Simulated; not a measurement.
# Au7Sn2Cs4, PBE: a self-consistent calculation at fixed positions

Program: an electronic-structure code (development build), plane waves with its own PAW datasets. The cell is strained, with displaced atoms. It was generated, and needn't be a real material.

## Input

Lengths are in Å, energies in eV and positions fractional. Keys for the starting density, mixing and convergence are left out.

```yaml
crystal:
  lattice:
    - [6.973119, -0.010702, -0.069453]
    - [-3.495828, 5.840456, 0.016404]
    - [-3.588534, 1.92026, 9.919996]
  atoms:
    - { symbol: Au, position: [0.796649, 0.206397, 0.774532] }
    - { symbol: Au, position: [0.802105, 0.793581, 0.784693] }
    - { symbol: Au, position: [0.222335, 0.272472, 0.757252] }
    - { symbol: Au, position: [0.206424, 0.776504, 0.234] }
    - { symbol: Au, position: [0.777704, 0.779566, 0.228564] }
    - { symbol: Au, position: [0.213142, 0.155701, 0.245153] }
    - { symbol: Au, position: [0.03278, 0.006571, 0.021202] }
    - { symbol: Sn, position: [0.43618, 0.533386, 0.373487] }
    - { symbol: Sn, position: [0.548662, 0.469555, 0.659563] }
    - { symbol: Cs, position: [0.155741, 0.783076, 0.531761] }
    - { symbol: Cs, position: [0.832632, 0.201529, 0.443197] }
    - { symbol: Cs, position: [0.360453, 0.725284, 0.960596] }
    - { symbol: Cs, position: [0.676409, 0.302507, 0.069776] }
kpoints:
  mp_grid: { grid: [3, 3, 2], shift: [0.0, 0.5, 0.5] }
magnetization:
  spin_polarized: false
scf:
  occupations: { method: fermi_dirac }
  lower_state_search: "off"
hamiltonian:
  pseudopotentials: { kind: paw }
  xc: pbe
basis:
  ecutwfc: 420
```

## Result

- Free energy: -126779.9075 eV per cell, -9752.3006 eV per atom (its zero depends on the PAW datasets)
- Energy extrapolated to zero smearing: -126779.8552 eV per cell
- Valence electrons: 197
- k-points at the start of the run: 9
- Spin: not polarised

Electrons near each atom are the smooth valence density's integral over a sphere (radii in Å: Au 1.40, Sn 1.40, Cs 1.40). The spheres may overlap, only waves up to 11 Å⁻¹ are summed, and the values aren't ionic charges.

| Atom | Electrons |
|---|---|
| Au 1 | 17.79 |
| Au 2 | 17.89 |
| Au 3 | 17.93 |
| Au 4 | 17.96 |
| Au 5 | 17.84 |
| Au 6 | 17.96 |
| Au 7 | 17.88 |
| Sn 8 | 12.32 |
| Sn 9 | 12.57 |
| Cs 10 | 6.71 |
| Cs 11 | 6.70 |
| Cs 12 | 6.70 |
| Cs 13 | 6.70 |

Long-wave Fourier components of the smooth valence density, as its integral over the cell times exp(-iG·r), in electrons:

| h k l | d, Å | Re | Im |
|---|---|---|---|
| 0 0 1 | 9.890 | 13.6 | -3.72 |
| 1 -1 -1 | 5.891 | 24.5 | -5.49 |
| 1 0 0 | 5.836 | 18.0 | -3.92 |
| 0 1 0 | 5.732 | 15.1 | 2.43 |
| 1 0 -1 | 5.583 | 50.1 | 5.88 |
| 1 -1 0 | 5.530 | 53.9 | -0.79 |
| 0 1 1 | 5.419 | 57.9 | -9.16 |
| 0 0 2 | 4.945 | -63.0 | 1.33 |
| 1 -1 -2 | 4.694 | -8.39 | 1.72 |
| 1 0 1 | 4.608 | -9.71 | 1.12 |
| 0 1 -1 | 4.600 | -3.95 | 13.7 |
| 1 0 -2 | 4.254 | -0.33 | -0.87 |
| 1 -1 1 | 4.188 | -8.43 | -1.14 |
| 0 1 2 | 4.148 | 1.09 | -0.77 |

This state isn't known to be the ground state.
